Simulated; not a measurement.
# OFe, r2SCAN: a self-consistent calculation at fixed positions

Program: an electronic-structure code (development build), plane waves with its own PAW datasets. The system is an isolated atom, molecule or cluster in a periodic box.

## Input

Lengths are in Å, energies in eV and positions fractional. Keys for the starting density, mixing and convergence are left out.

```yaml
crystal:
  lattice:
    - [10.555327, 0.0, 0.0]
    - [0.0, 10.526187, 0.0]
    - [0.0, 0.0, 10.915564]
  atoms:
    - { symbol: O, position: [0.376097, 0.349443, 0.549811] }
    - { symbol: Fe, position: [0.448451, 0.338809, 0.755534] }
kpoints:
  mp_grid: { grid: [1, 1, 1], shift: [0.0, 0.0, 0.0] }
magnetization:
  spin_polarized: false
scf:
  occupations: { method: methfessel_paxton, width: 0.0251 }
  lower_state_search: "off"
hamiltonian:
  pseudopotentials: { kind: paw }
  xc: r2scan
basis:
  ecutwfc: 500
```

## Result

- Free energy: -5042.5412 eV per cell, -2521.2706 eV per atom (its zero depends on the PAW datasets)
- Energy extrapolated to zero smearing: -5042.5412 eV per cell
- Valence electrons: 22
- k-points at the start of the run: 1
- Spin: not polarised

Electrons near each atom are the smooth valence density's integral over a sphere (radii in Å: O 0.95, Fe 1.40). The spheres may overlap, only waves up to 11 Å⁻¹ are summed, and the values aren't ionic charges.

| Atom | Electrons |
|---|---|
| O 1 | 5.23 |
| Fe 2 | 14.69 |

Long-wave Fourier components of the smooth valence density, as its integral over the cell times exp(-iG·r), in electrons:

| h k l | d, Å | Re | Im |
|---|---|---|---|
| 0 0 1 | 10.916 | -5.59 | 17.0 |
| 1 0 0 | 10.555 | -18.7 | -9.23 |
| 0 1 0 | 10.526 | -11.6 | -17.8 |
| 1 0 1 | 7.588 | 9.78 | -11.3 |
| 1 0 -1 | 7.588 | -2.28 | 19.1 |
| 0 1 1 | 7.577 | 17.1 | -4.51 |
| 0 1 -1 | 7.577 | -10.8 | 13.2 |
| 1 1 0 | 7.453 | 2.44 | 20.2 |
| 1 -1 0 | 7.453 | 17.3 | -10.3 |
| 1 1 1 | 6.155 | -14.7 | -2.13 |
| 1 1 -1 | 6.155 | 16.6 | -8.12 |
| 1 -1 1 | 6.155 | 4.14 | 13.5 |
| 1 -1 -1 | 6.155 | -14.5 | -12.1 |
| 0 0 2 | 5.458 | -9.37 | -2.61 |

This state isn't known to be the ground state.
